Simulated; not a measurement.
# Mg2Fe2, r2SCAN: a self-consistent calculation at fixed positions

Program: an electronic-structure code (development build), plane waves with its own PAW datasets. The cell is a known structure type with other elements put in, then strained and with its atoms displaced. It was generated, and needn't be a real material.

## Input

Lengths are in Å, energies in eV and positions fractional. Keys for the starting density, mixing and convergence are left out.

```yaml
crystal:
  lattice:
    - [3.966922, 0.000565, -0.002565]
    - [0.000565, 3.967384, -0.001956]
    - [-0.00246, -0.001876, 3.810896]
  atoms:
    - { symbol: Mg, position: [0.002721, 0.501771, 0.493018] }
    - { symbol: Mg, position: [0.487639, 0.011489, 0.509639] }
    - { symbol: Fe, position: [0.996465, 0.004605, 0.989394] }
    - { symbol: Fe, position: [0.493719, 0.499889, 0.99494] }
kpoints:
  mp_grid: { grid: [5, 5, 5], shift: [0.0, 0.0, 0.5] }
magnetization:
  spin_polarized: false
scf:
  occupations: { method: gaussian, width: 0.0988 }
  lower_state_search: "off"
hamiltonian:
  pseudopotentials: { kind: paw }
  xc: r2scan
basis:
  ecutwfc: 500
```

## Result

- Free energy: -12820.4379 eV per cell, -3205.1095 eV per atom (its zero depends on the PAW datasets)
- Energy extrapolated to zero smearing: -12820.4028 eV per cell
- Valence electrons: 52
- k-points at the start of the run: 63
- Spin: not polarised

Electrons near each atom are the smooth valence density's integral over a sphere (radii in Å: Mg 1.40, Fe 1.40). The spheres may overlap, only waves up to 11 Å⁻¹ are summed, and the values aren't ionic charges.

| Atom | Electrons |
|---|---|
| Mg 1 | 9.24 |
| Mg 2 | 9.25 |
| Fe 3 | 15.48 |
| Fe 4 | 15.48 |

Long-wave Fourier components of the smooth valence density, as its integral over the cell times exp(-iG·r), in electrons:

| h k l | d, Å | Re | Im |
|---|---|---|---|
| 0 1 0 | 3.967 | -0.03 | -0.88 |
| 1 0 0 | 3.967 | 0.03 | -0.99 |
| 0 0 1 | 3.811 | 10.0 | 1.41 |
| 1 1 0 | 2.806 | 8.17 | 0.53 |
| 1 -1 0 | 2.805 | 8.23 | 0.00 |
| 1 0 -1 | 2.750 | -0.06 | 0.79 |
| 0 1 -1 | 2.750 | -0.06 | -1.00 |
| 0 1 1 | 2.747 | 0.06 | 1.18 |
| 1 0 1 | 2.746 | -0.01 | 0.12 |
| 1 1 -1 | 2.261 | 31.0 | -0.65 |
| 1 -1 -1 | 2.259 | 30.9 | 0.89 |
| 1 -1 1 | 2.259 | 30.9 | 2.54 |
| 1 1 1 | 2.258 | 30.9 | 0.99 |
| 0 2 0 | 1.984 | 28.1 | -1.42 |

This state isn't known to be the ground state.
